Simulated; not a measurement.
# Rh6La8, r2SCAN: a self-consistent calculation at fixed positions

Program: an electronic-structure code (development build), plane waves with its own PAW datasets. The cell is strained, with displaced atoms. It was generated, and needn't be a real material.

## Input

Lengths are in Å, energies in eV and positions fractional. Keys for the starting density, mixing and convergence are left out.

```yaml
crystal:
  lattice:
    - [-4.541877, 4.57274, 4.525166]
    - [4.579781, -4.540676, 4.531006]
    - [4.530258, 4.529057, -4.493103]
  atoms:
    - { symbol: Rh, position: [0.234523, 0.603766, 0.384914] }
    - { symbol: Rh, position: [0.373495, 0.249272, 0.631422] }
    - { symbol: Rh, position: [0.739249, 0.868317, 0.116247] }
    - { symbol: Rh, position: [0.136809, 0.730342, 0.888755] }
    - { symbol: Rh, position: [0.614388, 0.370094, 0.23] }
    - { symbol: Rh, position: [0.86583, 0.110202, 0.721657] }
    - { symbol: La, position: [0.081505, 0.120953, 0.129307] }
    - { symbol: La, position: [0.896854, 0.503723, 0.997824] }
    - { symbol: La, position: [0.490234, 0.999844, 0.360031] }
    - { symbol: La, position: [0.029359, 0.905329, 0.501588] }
    - { symbol: La, position: [0.389231, 0.503079, 0.000334] }
    - { symbol: La, position: [0.611556, 0.596711, 0.624766] }
    - { symbol: La, position: [0.004875, 0.409467, 0.522673] }
    - { symbol: La, position: [0.493178, 0.981985, 0.86879] }
kpoints:
  mp_grid: { grid: [3, 3, 3], shift: [0.5, 0.5, 0.5] }
magnetization:
  spin_polarized: false
scf:
  occupations: { method: cold, width: 0.1113 }
  lower_state_search: "off"
hamiltonian:
  pseudopotentials: { kind: paw }
  xc: r2scan
basis:
  ecutwfc: 500
```

## Result

- Free energy: -88618.5838 eV per cell, -6329.8988 eV per atom (its zero depends on the PAW datasets)
- Energy extrapolated to zero smearing: -88618.5799 eV per cell
- Valence electrons: 190
- k-points at the start of the run: 14
- Spin: not polarised

Electrons near each atom are the smooth valence density's integral over a sphere (radii in Å: Rh 1.40, La 1.40). The spheres may overlap, only waves up to 11 Å⁻¹ are summed, and the values aren't ionic charges.

| Atom | Electrons |
|---|---|
| Rh 1 | 16.33 |
| Rh 2 | 16.41 |
| Rh 3 | 16.39 |
| Rh 4 | 16.41 |
| Rh 5 | 16.25 |
| Rh 6 | 16.25 |
| La 7 | 8.26 |
| La 8 | 8.29 |
| La 9 | 8.22 |
| La 10 | 8.31 |
| La 11 | 8.31 |
| La 12 | 8.26 |
| La 13 | 8.37 |
| La 14 | 8.26 |

Long-wave Fourier components of the smooth valence density, as its integral over the cell times exp(-iG·r), in electrons:

| h k l | d, Å | Re | Im |
|---|---|---|---|
| 0 1 0 | 6.449 | -3.37 | -0.01 |
| 1 -1 0 | 6.447 | -2.13 | 3.58 |
| 1 0 0 | 6.442 | -0.55 | -2.68 |
| 0 0 1 | 6.430 | 0.73 | 1.57 |
| 0 1 -1 | 6.397 | -1.42 | 5.92 |
| 1 0 -1 | 6.396 | -4.73 | 3.97 |
| 1 -1 -1 | 4.555 | -0.04 | 0.67 |
| 1 -1 1 | 4.551 | -2.66 | -1.16 |
| 1 1 -1 | 4.528 | -1.18 | -0.59 |
| 0 1 1 | 3.726 | 11.3 | 26.6 |
| 1 -2 0 | 3.724 | 20.2 | 28.9 |
| 1 0 1 | 3.724 | 10.7 | 24.7 |
| 1 1 0 | 3.721 | 13.5 | 27.9 |
| 2 -1 0 | 3.720 | -18.5 | 30.3 |

This state isn't known to be the ground state.
